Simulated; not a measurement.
# PrN, r2SCAN: a self-consistent calculation at fixed positions

Program: an electronic-structure code (development build), plane waves with its own PAW datasets. The cell is a known structure type with other elements put in, then strained and with its atoms displaced. It was generated, and needn't be a real material.

## Input

Lengths are in Å, energies in eV and positions fractional. Keys for the starting density, mixing and convergence are left out.

```yaml
crystal:
  lattice:
    - [0.004694, 2.48528, 2.509008]
    - [2.53444, -0.008719, 2.522421]
    - [2.533123, 2.497375, -0.007401]
  atoms:
    - { symbol: Pr, position: [0.054623, 0.988806, 0.9931] }
    - { symbol: "N", position: [0.431046, 0.563247, 0.545935] }
kpoints:
  mp_grid: { grid: [6, 6, 6], shift: [0.5, 0.5, 0.0] }
magnetization:
  spin_polarized: false
scf:
  occupations: { method: fermi_dirac }
  lower_state_search: standard
hamiltonian:
  pseudopotentials: { kind: paw }
  xc: r2scan
basis:
  ecutwfc: 500
```

## Result

- Free energy: -7335.5344 eV per cell, -3667.7672 eV per atom (its zero depends on the PAW datasets)
- Energy extrapolated to zero smearing: -7335.4338 eV per cell
- Valence electrons: 18
- k-points at the start of the run: 108
- Spin: not polarised

Electrons near each atom are the smooth valence density's integral over a sphere (radii in Å: Pr 1.40, N 1.02). The spheres may overlap, only waves up to 11 Å⁻¹ are summed, and the values aren't ionic charges.

| Atom | Electrons |
|---|---|
| Pr 1 | 10.62 |
| N 2 | 4.89 |

Long-wave Fourier components of the smooth valence density, as the integral over the cell of the density times exp(-iG·r), in electrons:

| h k l | d, Å | Re | Im |
|---|---|---|---|
| 0 1 0 | 2.914 | 2.17 | 1.72 |
| 0 0 1 | 2.912 | 2.05 | 1.22 |
| 1 1 1 | 2.900 | 1.87 | -0.34 |
| 1 0 0 | 2.893 | 1.90 | -3.24 |
| 0 1 1 | 2.531 | 6.46 | -1.44 |
| 1 1 0 | 2.519 | 6.97 | -1.00 |
| 1 0 1 | 2.496 | 6.80 | -0.76 |
| 1 2 1 | 1.788 | 2.79 | -1.22 |
| 1 0 -1 | 1.784 | 2.60 | 0.50 |
| 0 1 -1 | 1.780 | 3.10 | -0.14 |
| 1 1 2 | 1.778 | 2.83 | -1.09 |
| 1 -1 0 | 1.776 | 2.42 | 0.59 |
| 2 1 1 | 1.766 | 2.77 | -0.49 |
| 0 2 1 | 1.525 | 0.12 | 1.03 |

This state isn't known to be the ground state. Spin polarisation was switched off, and a magnetic state may lie much lower.
